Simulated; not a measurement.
# Tl2Ti2P2S9, r2SCAN: a self-consistent calculation at fixed positions

Program: an electronic-structure code (development build), plane waves with its own PAW datasets. The cell is a crystal's, with a point defect. It was generated, and needn't be a real material.

## Input

Lengths are in Å, energies in eV and positions fractional. Keys for the starting density, mixing and convergence are left out.

```yaml
crystal:
  lattice:
    - [6.345081, 0.009307, -0.056824]
    - [-0.230543, 7.124036, 0.00369]
    - [-1.300966, -2.594225, 8.601275]
  atoms:
    - { symbol: Tl, position: [0.264414, 0.319335, 0.543327] }
    - { symbol: Tl, position: [0.713907, 0.682639, 0.436564] }
    - { symbol: Ti, position: [0.486965, 0.26543, 0.999461] }
    - { symbol: Ti, position: [0.494696, 0.724526, 0.995501] }
    - { symbol: P, position: [0.722796, 0.096109, 0.249869] }
    - { symbol: P, position: [0.29792, 0.90338, 0.738397] }
    - { symbol: S, position: [0.403588, 0.057057, 0.184564] }
    - { symbol: S, position: [0.588899, 0.958827, 0.828797] }
    - { symbol: S, position: [0.338745, 0.527573, 0.140624] }
    - { symbol: S, position: [0.654193, 0.443342, 0.856176] }
    - { symbol: S, position: [0.157748, 0.699515, 0.829362] }
    - { symbol: S, position: [0.159419, 0.152926, 0.834824] }
    - { symbol: S, position: [0.860139, 0.82044, 0.170258] }
    - { symbol: S, position: [0.793449, 0.17981, 0.502088] }
    - { symbol: S, position: [0.247981, 0.818366, 0.490914] }
kpoints:
  mp_grid: { grid: [3, 3, 2], shift: [0.5, 0.5, 0.5] }
magnetization:
  spin_polarized: false
scf:
  occupations: { method: fermi_dirac }
  lower_state_search: "off"
hamiltonian:
  pseudopotentials: { kind: paw }
  xc: r2scan
basis:
  ecutwfc: 500
```

## Result

- Free energy: -37607.0859 eV per cell, -2507.1391 eV per atom (its zero depends on the PAW datasets)
- Energy extrapolated to zero smearing: -37607.0630 eV per cell
- Valence electrons: 114
- k-points at the start of the run: 9
- Spin: not polarised

Electrons near each atom are the smooth valence density's integral over a sphere (radii in Å: Tl 1.40, Ti 1.40, P 1.39, S 1.32). The spheres may overlap, only waves up to 11 Å⁻¹ are summed, and the values aren't ionic charges.

| Atom | Electrons |
|---|---|
| Tl 1 | 11.12 |
| Tl 2 | 11.12 |
| Ti 3 | 11.00 |
| Ti 4 | 10.82 |
| P 5 | 5.01 |
| P 6 | 5.76 |
| S 7 | 5.52 |
| S 8 | 5.72 |
| S 9 | 5.33 |
| S 10 | 5.29 |
| S 11 | 5.43 |
| S 12 | 5.50 |
| S 13 | 5.32 |
| S 14 | 5.26 |
| S 15 | 5.29 |

Long-wave Fourier components of the smooth valence density, as its integral over the cell times exp(-iG·r), in electrons:

| h k l | d, Å | Re | Im |
|---|---|---|---|
| 0 0 1 | 8.590 | 8.06 | 3.20 |
| 0 1 0 | 6.821 | 2.21 | 3.84 |
| 0 1 -1 | 6.301 | -3.61 | 2.31 |
| 1 0 0 | 6.253 | -29.5 | -6.26 |
| 1 0 -1 | 5.514 | -33.3 | -3.85 |
| 1 -1 0 | 4.798 | 11.4 | -0.23 |
| 0 1 1 | 4.719 | 5.75 | 1.21 |
| 1 0 1 | 4.694 | -8.01 | -0.77 |
| 1 1 -1 | 4.557 | 0.38 | 0.72 |
| 1 1 0 | 4.441 | -6.06 | 2.19 |
| 1 -1 1 | 4.328 | -2.93 | -8.46 |
| 0 0 2 | 4.295 | 22.0 | 6.15 |
| 0 1 -2 | 4.226 | -5.62 | -2.34 |
| 1 -1 -1 | 4.062 | -7.79 | 1.99 |

This state isn't known to be the ground state.
